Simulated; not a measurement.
# F12Fe2Sn2, r2SCAN: a self-consistent calculation at fixed positions

Program: an electronic-structure code (development build), plane waves with its own PAW datasets. The cell is a slab in vacuum. It was generated, and needn't be a real material.

## Input

Lengths are in Å, energies in eV and positions fractional. Keys for the starting density, mixing and convergence are left out.

```yaml
crystal:
  lattice:
    - [5.221103, 0.0, 0.0]
    - [2.560671, 5.006781, 0.0]
    - [0.0, 0.0, 24.70888668]
  atoms:
    - { symbol: F, position: [0.76384, 0.013952, 0.4503495] }
    - { symbol: F, position: [0.387784, 0.706381, 0.62609486] }
    - { symbol: F, position: [0.076649, 0.16328, 0.37951385] }
    - { symbol: F, position: [0.73525, 0.819238, 0.55808245] }
    - { symbol: F, position: [0.559856, 0.196478, 0.34400579] }
    - { symbol: F, position: [0.205492, 0.867323, 0.5199589] }
    - { symbol: F, position: [0.651381, 0.498096, 0.47537813] }
    - { symbol: F, position: [0.375054, 0.171125, 0.65599421] }
    - { symbol: F, position: [0.718817, 0.641326, 0.37049361] }
    - { symbol: F, position: [0.371378, 0.344935, 0.54861802] }
    - { symbol: F, position: [0.233052, 0.608591, 0.40097986] }
    - { symbol: F, position: [0.949826, 0.267085, 0.58780832] }
    - { symbol: Fe, position: [0.261025, 0.1923, 0.45631356] }
    - { symbol: Fe, position: [0.910842, 0.921899, 0.64478309] }
    - { symbol: Sn, position: [0.873355, 0.926205, 0.37164221] }
    - { symbol: Sn, position: [0.520985, 0.630183, 0.54940917] }
kpoints:
  mp_grid: { grid: [4, 4, 1], shift: [0.0, 0.0, 0.0] }
magnetization:
  spin_polarized: false
scf:
  occupations: { method: fermi_dirac }
  lower_state_search: "off"
hamiltonian:
  pseudopotentials: { kind: paw }
  xc: r2scan
efield:
  axis: 3
  dipole_correction: true
  amplitude: -0.174
basis:
  ecutwfc: 500
```

## Result

- Free energy: -30754.2490 eV per cell, -1922.1406 eV per atom (its zero depends on the PAW datasets)
- Energy extrapolated to zero smearing: -30754.2000 eV per cell
- Valence electrons: 144
- k-points at the start of the run: 10
- Spin: not polarised

Electrons near each atom are the smooth valence density's integral over a sphere (radii in Å: F 0.96, Fe 1.40, Sn 1.40). The spheres may overlap, only waves up to 11 Å⁻¹ are summed, and the values aren't ionic charges.

| Atom | Electrons |
|---|---|
| F 1 | 6.70 |
| F 2 | 6.72 |
| F 3 | 6.69 |
| F 4 | 6.76 |
| F 5 | 6.79 |
| F 6 | 6.86 |
| F 7 | 6.72 |
| F 8 | 6.56 |
| F 9 | 6.65 |
| F 10 | 6.67 |
| F 11 | 6.66 |
| F 12 | 6.60 |
| Fe 13 | 14.47 |
| Fe 14 | 14.43 |
| Sn 15 | 12.69 |
| Sn 16 | 13.21 |

Long-wave Fourier components of the smooth valence density, as its integral over the cell times exp(-iG·r), in electrons:

| h k l | d, Å | Re | Im |
|---|---|---|---|
| 0 0 1 | 24.709 | -116 | -0.52 |
| 0 0 2 | 12.354 | 49.5 | 1.63 |
| 0 0 3 | 8.236 | 12.2 | -2.28 |
| 0 0 4 | 6.177 | -36.4 | 0.44 |
| 0 1 0 | 5.007 | 19.2 | 2.24 |
| 0 0 5 | 4.942 | 21.2 | 4.45 |
| 0 1 1 | 4.907 | -18.8 | -0.56 |
| 0 1 -1 | 4.907 | -3.61 | -3.26 |
| 1 0 0 | 4.648 | -3.74 | 2.34 |
| 0 1 2 | 4.640 | 5.82 | 1.63 |
| 0 1 -2 | 4.640 | -18.0 | -1.14 |
| 1 1 0 | 4.611 | 6.69 | 8.13 |
| 1 0 1 | 4.568 | 10.4 | -1.94 |
| 1 0 -1 | 4.568 | 0.30 | 3.46 |

This state isn't known to be the ground state.
